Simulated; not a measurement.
# U2Ge4Ni4, PBE +U: a self-consistent calculation at fixed positions

Program: an electronic-structure code (development build), plane waves with its own PAW datasets. The cell is a known structure type with other elements put in, at an estimated volume. It was generated, and needn't be a real material.

## Input

Lengths are in Å, energies in eV and positions fractional. Keys for the starting density, mixing and convergence are left out.

```yaml
crystal:
  lattice:
    - [4.1332355, 4.1332355, 0.0]
    - [6.19985325, 2.06661775, -4.85603419]
    - [2.06661775, 6.19985325, -4.85603419]
  atoms:
    - { symbol: U, position: [0.0, 0.0, 0.0], spin: 2.0 }
    - { symbol: U, position: [0.5, 0.5, 0.5], spin: 2.0 }
    - { symbol: Ge, position: [0.25, 0.125, 0.125] }
    - { symbol: Ge, position: [0.75, 0.625, 0.625] }
    - { symbol: Ge, position: [0.25, 0.375, 0.375] }
    - { symbol: Ge, position: [0.75, 0.875, 0.875] }
    - { symbol: Ni, position: [0.25, 0.0, 0.5], spin: 2.0 }
    - { symbol: Ni, position: [0.75, 0.5, 0.0], spin: 2.0 }
    - { symbol: Ni, position: [0.25, 0.5, 0.0], spin: 2.0 }
    - { symbol: Ni, position: [0.75, 0.0, 0.5], spin: 2.0 }
kpoints:
  mp_grid: { grid: [5, 4, 4], shift: [0.5, 0.0, 0.0] }
magnetization:
  spin_polarized: true
scf:
  occupations: { method: fermi_dirac }
hamiltonian:
  pseudopotentials: { kind: paw }
  xc: pbe
  hubbard:
    projectors: all-electron-ortho-atomic
    sites:
      - { species: Ni, l: d, u_eff: 6.14 }
      - { species: U, l: f, u_eff: 6.66 }
basis:
  ecutwfc: 420
```

## Result

- Free energy: -68709.3642 eV per cell, -6870.9364 eV per atom (its zero depends on the PAW datasets)
- Energy extrapolated to zero smearing: -68709.3292 eV per cell
- Valence electrons: 156
- k-points at the start of the run: 42 (the crystal's symmetry wasn't imposed)
- Spin: collinear
- Total spin moment of the cell: about 9.2 μB

Electrons near each atom are the smooth valence density's integral over a sphere (radii in Å: U 1.40, Ge 1.40, Ni 1.38). The spheres may overlap, only waves up to 11 Å⁻¹ are summed, and the values aren't ionic charges. The spin moments are the program's own, from other spheres that don't overlap.

| Atom | Electrons | Spin moment, μB |
|---|---|---|
| U 1 | 11.10 | 2.82 |
| U 2 | 11.10 | 2.82 |
| Ge 3 | 13.37 | -0.02 |
| Ge 4 | 13.37 | -0.02 |
| Ge 5 | 13.37 | -0.02 |
| Ge 6 | 13.37 | -0.02 |
| Ni 7 | 17.87 | 0.78 |
| Ni 8 | 17.87 | 0.78 |
| Ni 9 | 17.87 | 0.78 |
| Ni 10 | 17.87 | 0.78 |

Long-wave Fourier components of the smooth valence density, as the integral over the cell of the density times exp(-iG·r), in electrons:

| h k l | d, Å | Re | Im |
|---|---|---|---|
| 0 1 1 | 4.856 | -45.0 | 0.00 |
| 1 1 0 | 3.803 | -15.6 | 0.00 |
| 1 1 2 | 3.803 | -15.5 | 0.00 |
| 1 0 1 | 3.803 | -15.6 | 0.00 |
| 1 2 1 | 3.803 | -15.5 | 0.00 |
| 0 1 -1 | 2.923 | -5.29 | 0.00 |
| 2 2 2 | 2.923 | -5.29 | 0.00 |
| 1 0 -1 | 2.549 | 33.0 | 0.00 |
| 1 2 3 | 2.549 | 33.0 | 0.00 |
| 1 3 2 | 2.549 | 33.0 | 0.00 |
| 1 -1 0 | 2.549 | 33.0 | 0.00 |
| 2 3 3 | 2.504 | 57.4 | 0.00 |
| 0 0 2 | 2.504 | 57.4 | 0.00 |
| 0 2 0 | 2.504 | 57.4 | 0.00 |

This state isn't known to be the ground state. An open f shell has many self-consistent states, and a run often ends in a higher one.
